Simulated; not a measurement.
# S2Si2Zr2, a composed functional: a self-consistent calculation at fixed positions

Program: an electronic-structure code (development build), plane waves with its own PAW datasets. The cell is a slab in vacuum. It was generated, and needn't be a real material.

## Input

Lengths are in Å, energies in eV and positions fractional. Keys for the starting density, mixing and convergence are left out.

```yaml
crystal:
  lattice:
    - [3.57318, 0.0, 0.0]
    - [0.028629, 3.537549, 0.0]
    - [0.0, 0.0, 23.00784799]
  atoms:
    - { symbol: S, position: [0.000866, 0.490255, 0.59302469] }
    - { symbol: S, position: [0.472595, 0.949966, 0.50756897] }
    - { symbol: Si, position: [0.946211, 0.993802, 0.37498103] }
    - { symbol: Si, position: [0.507592, 0.501154, 0.36943916] }
    - { symbol: Zr, position: [0.003187, 0.495417, 0.45622806] }
    - { symbol: Zr, position: [0.492372, 0.95453, 0.63056084] }
kpoints:
  mp_grid: { grid: [5, 5, 1], shift: [0.5, 0.5, 0.0] }
magnetization:
  spin_polarized: false
scf:
  occupations: { method: fermi_dirac }
  lower_state_search: "off"
hamiltonian:
  pseudopotentials: { kind: paw }
  xc: { exchange: rpw86, correlation: lyp }
efield:
  axis: 3
  dipole_correction: true
  amplitude: 0.0
basis:
  ecutwfc: 420
```

## Result

- Free energy: -11577.3325 eV per cell, -1929.5554 eV per atom (its zero depends on the PAW datasets)
- Energy extrapolated to zero smearing: -11577.2111 eV per cell
- Valence electrons: 44
- k-points at the start of the run: 13
- Spin: not polarised

Electrons near each atom are the smooth valence density's integral over a sphere (radii in Å: S 1.32, Si 1.40, Zr 1.40). The spheres may overlap, only waves up to 11 Å⁻¹ are summed, and the values aren't ionic charges.

| Atom | Electrons |
|---|---|
| S 1 | 5.49 |
| S 2 | 5.46 |
| Si 3 | 3.63 |
| Si 4 | 3.56 |
| Zr 5 | 10.17 |
| Zr 6 | 9.95 |

Long-wave Fourier components of the smooth valence density, as its integral over the cell times exp(-iG·r), in electrons:

| h k l | d, Å | Re | Im |
|---|---|---|---|
| 0 0 1 | 23.008 | -35.7 | 3.32 |
| 0 0 2 | 11.504 | 16.5 | -3.76 |
| 0 0 3 | 7.669 | 1.57 | 0.44 |
| 0 0 4 | 5.752 | -9.37 | 5.08 |
| 0 0 5 | 4.602 | 6.43 | -9.92 |
| 0 0 6 | 3.835 | 1.16 | 11.5 |
| 1 0 0 | 3.573 | 0.07 | -0.40 |
| 0 1 0 | 3.538 | -0.58 | 2.71 |
| 1 0 1 | 3.531 | -0.75 | -4.60 |
| 1 0 -1 | 3.531 | -2.21 | 5.58 |
| 0 1 1 | 3.497 | 0.42 | 2.91 |
| 0 1 -1 | 3.497 | 3.09 | -7.08 |
| 1 0 2 | 3.412 | 3.41 | 6.80 |
| 1 0 -2 | 3.412 | 5.33 | -8.15 |

This state isn't known to be the ground state.
